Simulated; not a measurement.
# C2O2H5, PBE: a self-consistent calculation at fixed positions

Program: an electronic-structure code (development build), plane waves with its own PAW datasets. The cell is a crystal's, with a point defect. It was generated, and needn't be a real material.

## Input

Lengths are in Å, energies in eV and positions fractional. Keys for the starting density, mixing and convergence are left out.

```yaml
crystal:
  lattice:
    - [0.664833, 2.962437, 2.405381]
    - [2.145375, -3.143728, 2.452731]
    - [2.873225, 3.168756, -2.448298]
  atoms:
    - { symbol: C, position: [0.889463, 0.755047, 0.423371] }
    - { symbol: C, position: [0.633117, 0.717346, 0.687759] }
    - { symbol: O, position: [0.914225, 0.535161, 0.155311] }
    - { symbol: O, position: [0.068391, 0.003168, 0.485989] }
    - { symbol: H, position: [0.409648, 0.564764, 0.60837] }
    - { symbol: H, position: [0.764227, 0.615501, 0.801196] }
    - { symbol: H, position: [0.312618, 0.997574, 0.126421] }
    - { symbol: H, position: [0.29205, 0.118022, 0.84734] }
    - { symbol: H, position: [0.659134, 0.196702, 0.992274] }
kpoints:
  mp_grid: { grid: [5, 5, 4], shift: [0.5, 0.0, 0.5] }
magnetization:
  spin_polarized: false
scf:
  occupations: { method: cold, width: 0.0156 }
  lower_state_search: "off"
hamiltonian:
  pseudopotentials: { kind: paw }
  xc: pbe
basis:
  ecutwfc: 420
```

## Result

- Free energy: -1707.9175 eV per cell, -189.7686 eV per atom (its zero depends on the PAW datasets)
- Energy extrapolated to zero smearing: -1707.9175 eV per cell
- Valence electrons: 25
- k-points at the start of the run: 50
- Spin: not polarised

Electrons near each atom are the smooth valence density's integral over a sphere (radii in Å: C 1.06, O 0.95, H 0.66). The spheres may overlap, only waves up to 11 Å⁻¹ are summed, and the values aren't ionic charges.

| Atom | Electrons |
|---|---|
| C 1 | 5.97 |
| C 2 | 4.36 |
| O 3 | 5.92 |
| O 4 | 5.95 |
| H 5 | 0.86 |
| H 6 | 0.83 |
| H 7 | 0.40 |
| H 8 | 0.45 |
| H 9 | 0.39 |

Long-wave Fourier components of the smooth valence density, as its integral over the cell times exp(-iG·r), in electrons:

| h k l | d, Å | Re | Im |
|---|---|---|---|
| 0 0 1 | 4.273 | -4.60 | -1.81 |
| 0 1 0 | 4.067 | -0.25 | 6.32 |
| 0 1 -1 | 3.891 | -5.51 | -5.72 |
| 1 0 0 | 3.715 | 7.47 | 3.83 |
| 1 0 1 | 3.257 | -2.56 | -4.96 |
| 1 -1 1 | 3.053 | -13.0 | 4.23 |
| 1 1 0 | 2.761 | -2.90 | -4.10 |
| 1 -1 0 | 2.725 | 4.22 | -5.79 |
| 1 0 -1 | 2.498 | -2.77 | 6.36 |
| 0 1 1 | 2.466 | -5.38 | -0.55 |
| 1 1 -1 | 2.427 | -5.73 | -1.64 |
| 0 1 -2 | 2.350 | 4.42 | -5.56 |
| 1 -1 2 | 2.298 | 3.25 | 1.59 |
| 0 2 -1 | 2.246 | -0.48 | 2.75 |

This state isn't known to be the ground state.
